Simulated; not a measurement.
# Pd3NdB, PBE: a self-consistent calculation at fixed positions

Program: an electronic-structure code (development build), plane waves with its own PAW datasets. The cell is a known structure type with other elements put in, then strained and with its atoms displaced. It was generated, and needn't be a real material.

## Input

Lengths are in Å, energies in eV and positions fractional. Keys for the starting density, mixing and convergence are left out.

```yaml
crystal:
  lattice:
    - [4.086611, 0.017552, -0.022714]
    - [0.017552, 4.335415, -0.001337]
    - [-0.022714, -0.001337, 4.192507]
  atoms:
    - { symbol: Pd, position: [0.988409, 0.497763, 0.485533] }
    - { symbol: Pd, position: [0.485615, 0.984374, 0.491474] }
    - { symbol: Pd, position: [0.501767, 0.5148, 0.995496] }
    - { symbol: Nd, position: [0.010058, 0.001579, 0.007528] }
    - { symbol: B, position: [0.517076, 0.508974, 0.511451] }
kpoints:
  mp_grid: { grid: [5, 4, 4], shift: [0.5, 0.5, 0.5] }
magnetization:
  spin_polarized: true
scf:
  occupations: { method: methfessel_paxton, width: 0.0822 }
hamiltonian:
  pseudopotentials: { kind: paw }
  xc: pbe
basis:
  ecutwfc: 420
```

## Result

- Free energy: -28407.2460 eV per cell, -5681.4492 eV per atom (its zero depends on the PAW datasets)
- Energy extrapolated to zero smearing: -28407.2459 eV per cell
- Valence electrons: 71
- k-points at the start of the run: 40
- Spin: collinear
- Total spin moment of the cell: about 3.3 μB

Electrons near each atom are the smooth valence density's integral over a sphere (radii in Å: Pd 1.40, Nd 1.40, B 1.15). The spheres may overlap, only waves up to 11 Å⁻¹ are summed, and the values aren't ionic charges. The spin moments are the program's own, from other spheres that don't overlap.

| Atom | Electrons | Spin moment, μB |
|---|---|---|
| Pd 1 | 17.71 | 0.01 |
| Pd 2 | 17.60 | -0.02 |
| Pd 3 | 17.64 | 0.01 |
| Nd 4 | 11.70 | 3.16 |
| B 5 | 3.41 | 0.00 |

Long-wave Fourier components of the smooth valence density, as its integral over the cell times exp(-iG·r), in electrons:

| h k l | d, Å | Re | Im |
|---|---|---|---|
| 0 1 0 | 4.335 | -7.12 | 2.59 |
| 0 0 1 | 4.192 | -7.02 | -1.94 |
| 1 0 0 | 4.086 | -7.04 | -0.44 |
| 0 1 -1 | 3.014 | -3.68 | 0.28 |
| 0 1 1 | 3.013 | -3.66 | -0.37 |
| 1 1 0 | 2.986 | -3.57 | -5.14 |
| 1 -1 0 | 2.961 | -3.77 | -0.08 |
| 1 0 -1 | 2.942 | -3.72 | 0.93 |
| 1 0 1 | 2.910 | -3.77 | -1.39 |
| 1 1 -1 | 2.442 | 32.5 | -0.03 |
| 1 -1 -1 | 2.427 | 32.4 | -0.43 |
| 1 1 1 | 2.423 | 31.9 | 2.93 |
| 1 -1 1 | 2.410 | 32.0 | 2.54 |
| 0 2 0 | 2.168 | 29.0 | 0.17 |

This state isn't known to be the ground state. An open f shell has many self-consistent states, and a run often ends in a higher one.
